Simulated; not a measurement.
# Pt4Gd2Ge2, a composed functional: a self-consistent calculation at fixed positions

Program: an electronic-structure code (development build), plane waves with its own PAW datasets. The cell is a known structure type with other elements put in, then strained and with its atoms displaced. It was generated, and needn't be a real material.

## Input

Lengths are in Å, energies in eV and positions fractional. Keys for the starting density, mixing and convergence are left out.

```yaml
crystal:
  lattice:
    - [2.206745, 3.83465, -0.063268]
    - [-2.122576, 3.786055, -0.079205]
    - [0.031884, -0.164568, 8.710585]
  atoms:
    - { symbol: Pt, position: [0.395827, 0.330457, 0.578469] }
    - { symbol: Pt, position: [0.619845, 0.719622, 0.099281] }
    - { symbol: Pt, position: [0.347655, 0.348938, 0.930603] }
    - { symbol: Pt, position: [0.661213, 0.722693, 0.415244] }
    - { symbol: Gd, position: [0.347047, 0.321954, 0.256679] }
    - { symbol: Gd, position: [0.712035, 0.62456, 0.70923] }
    - { symbol: Ge, position: [0.988039, 0.958919, 0.022783] }
    - { symbol: Ge, position: [0.973225, 0.027792, 0.494936] }
kpoints:
  mp_grid: { grid: [5, 5, 2], shift: [0.5, 0.0, 0.0] }
magnetization:
  spin_polarized: false
scf:
  occupations: { method: gaussian, width: 0.0114 }
  lower_state_search: standard
hamiltonian:
  pseudopotentials: { kind: paw }
  xc: { exchange: r2scan, correlation: pbesol }
basis:
  ecutwfc: 500
```

## Result

- Free energy: -77521.4201 eV per cell, -9690.1775 eV per atom (its zero depends on the PAW datasets)
- Energy extrapolated to zero smearing: -77521.4200 eV per cell
- Valence electrons: 136
- k-points at the start of the run: 26
- Spin: not polarised

Electrons near each atom are the smooth valence density's integral over a sphere (radii in Å: Pt 1.40, Gd 1.40, Ge 1.40). The spheres may overlap, only waves up to 11 Å⁻¹ are summed, and the values aren't ionic charges.

| Atom | Electrons |
|---|---|
| Pt 1 | 17.42 |
| Pt 2 | 17.29 |
| Pt 3 | 17.17 |
| Pt 4 | 17.44 |
| Gd 5 | 16.19 |
| Gd 6 | 16.15 |
| Ge 7 | 13.27 |
| Ge 8 | 13.42 |

Long-wave Fourier components of the smooth valence density, as its integral over the cell times exp(-iG·r), in electrons:

| h k l | d, Å | Re | Im |
|---|---|---|---|
| 0 0 1 | 8.706 | -5.45 | -6.15 |
| 0 0 2 | 4.353 | 25.2 | -10.0 |
| 1 1 0 | 3.808 | -14.5 | 9.26 |
| 1 0 0 | 3.800 | -23.0 | 5.91 |
| 0 1 0 | 3.727 | -11.6 | 2.05 |
| 1 1 -1 | 3.538 | 2.02 | -0.07 |
| 1 0 -1 | 3.498 | 4.12 | -11.5 |
| 1 0 1 | 3.468 | -1.08 | -5.03 |
| 0 1 -1 | 3.458 | -3.49 | 10.7 |
| 1 1 1 | 3.441 | 1.27 | 8.07 |
| 0 1 1 | 3.395 | 4.84 | -5.53 |
| 1 1 -2 | 2.921 | 24.5 | 10.3 |
| 0 0 3 | 2.902 | 6.54 | -1.91 |
| 1 0 -2 | 2.880 | 6.65 | -3.90 |

This state isn't known to be the ground state.
